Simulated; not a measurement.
# Tl8Rb2Au2, a composed functional: a self-consistent calculation at fixed positions

Program: an electronic-structure code (development build), plane waves with its own PAW datasets. The cell is a known structure type with other elements put in, at an estimated volume, with no exact symmetry. It was generated, and needn't be a real material.

## Input

Lengths are in Å, energies in eV and positions fractional. Keys for the starting density, mixing and convergence are left out.

```yaml
crystal:
  lattice:
    - [-0.1146219, 6.11830094, 0.060791]
    - [1.43859773, -3.02235848, 6.27568439]
    - [9.89876316, -0.1895478, 0.02633544]
  atoms:
    - { symbol: Tl, position: [0.326174, 0.043109, 0.141136] }
    - { symbol: Tl, position: [0.780819, 0.965802, 0.354483] }
    - { symbol: Tl, position: [0.710826, 0.964687, 0.855846] }
    - { symbol: Tl, position: [0.204187, 0.032761, 0.646797] }
    - { symbol: Rb, position: [0.71853, 0.499634, 0.74522] }
    - { symbol: Rb, position: [0.276108, 0.511983, 0.244402] }
    - { symbol: Tl, position: [0.165709, 0.366129, 0.941352] }
    - { symbol: Tl, position: [0.289927, 0.615564, 0.570561] }
    - { symbol: Tl, position: [0.826546, 0.630324, 0.069488] }
    - { symbol: Tl, position: [0.691546, 0.373503, 0.43418] }
    - { symbol: Au, position: [0.996326, 0.010831, 0.998074] }
    - { symbol: Au, position: [0.517734, 0.016348, 0.503462] }
kpoints:
  mp_grid: { grid: [3, 3, 2], shift: [0.0, 0.0, 0.5] }
magnetization:
  spin_polarized: false
scf:
  occupations: { method: fermi_dirac, width: 0.0309 }
hamiltonian:
  pseudopotentials: { kind: paw }
  xc:
    exchange: { pbe: { weight: 1.0, kappa: 0.649, mu: 0.2567 } }
    correlation: { pbesol: 1.0 }
basis:
  ecutwfc: 420
```

## Result

- Free energy: -125101.6712 eV per cell, -10425.1393 eV per atom (its zero depends on the PAW datasets)
- Energy extrapolated to zero smearing: -125101.6616 eV per cell
- Valence electrons: 160
- k-points at the start of the run: 9
- Spin: not polarised

Electrons near each atom are the smooth valence density's integral over a sphere (radii in Å: Tl 1.40, Rb 1.40, Au 1.40). The spheres may overlap, only waves up to 11 Å⁻¹ are summed, and the values aren't ionic charges.

| Atom | Electrons |
|---|---|
| Tl 1 | 11.43 |
| Tl 2 | 11.40 |
| Tl 3 | 11.72 |
| Tl 4 | 11.35 |
| Rb 5 | 7.50 |
| Rb 6 | 7.50 |
| Tl 7 | 11.63 |
| Tl 8 | 11.36 |
| Tl 9 | 11.46 |
| Tl 10 | 11.59 |
| Au 11 | 18.92 |
| Au 12 | 18.49 |

Long-wave Fourier components of the smooth valence density, as its integral over the cell times exp(-iG·r), in electrons:

| h k l | d, Å | Re | Im |
|---|---|---|---|
| 0 0 1 | 9.658 | 0.70 | 0.38 |
| 0 1 0 | 6.301 | 31.2 | -3.47 |
| 0 1 1 | 5.895 | 1.18 | 1.32 |
| 1 0 0 | 5.545 | -0.97 | 3.14 |
| 1 -1 0 | 5.458 | 6.07 | 2.21 |
| 1 -1 -1 | 5.043 | 42.2 | 0.09 |
| 1 0 1 | 4.934 | 41.6 | 0.84 |
| 0 0 2 | 4.829 | 35.7 | -2.51 |
| 0 1 -1 | 4.820 | 0.84 | -0.50 |
| 1 0 -1 | 4.692 | 34.5 | -3.64 |
| 1 -1 1 | 4.506 | 33.4 | 3.84 |
| 0 1 2 | 4.311 | 26.1 | -2.49 |
| 1 -1 -2 | 3.877 | 27.4 | -0.41 |
| 1 0 2 | 3.751 | -28.1 | 2.47 |

This state isn't known to be the ground state.
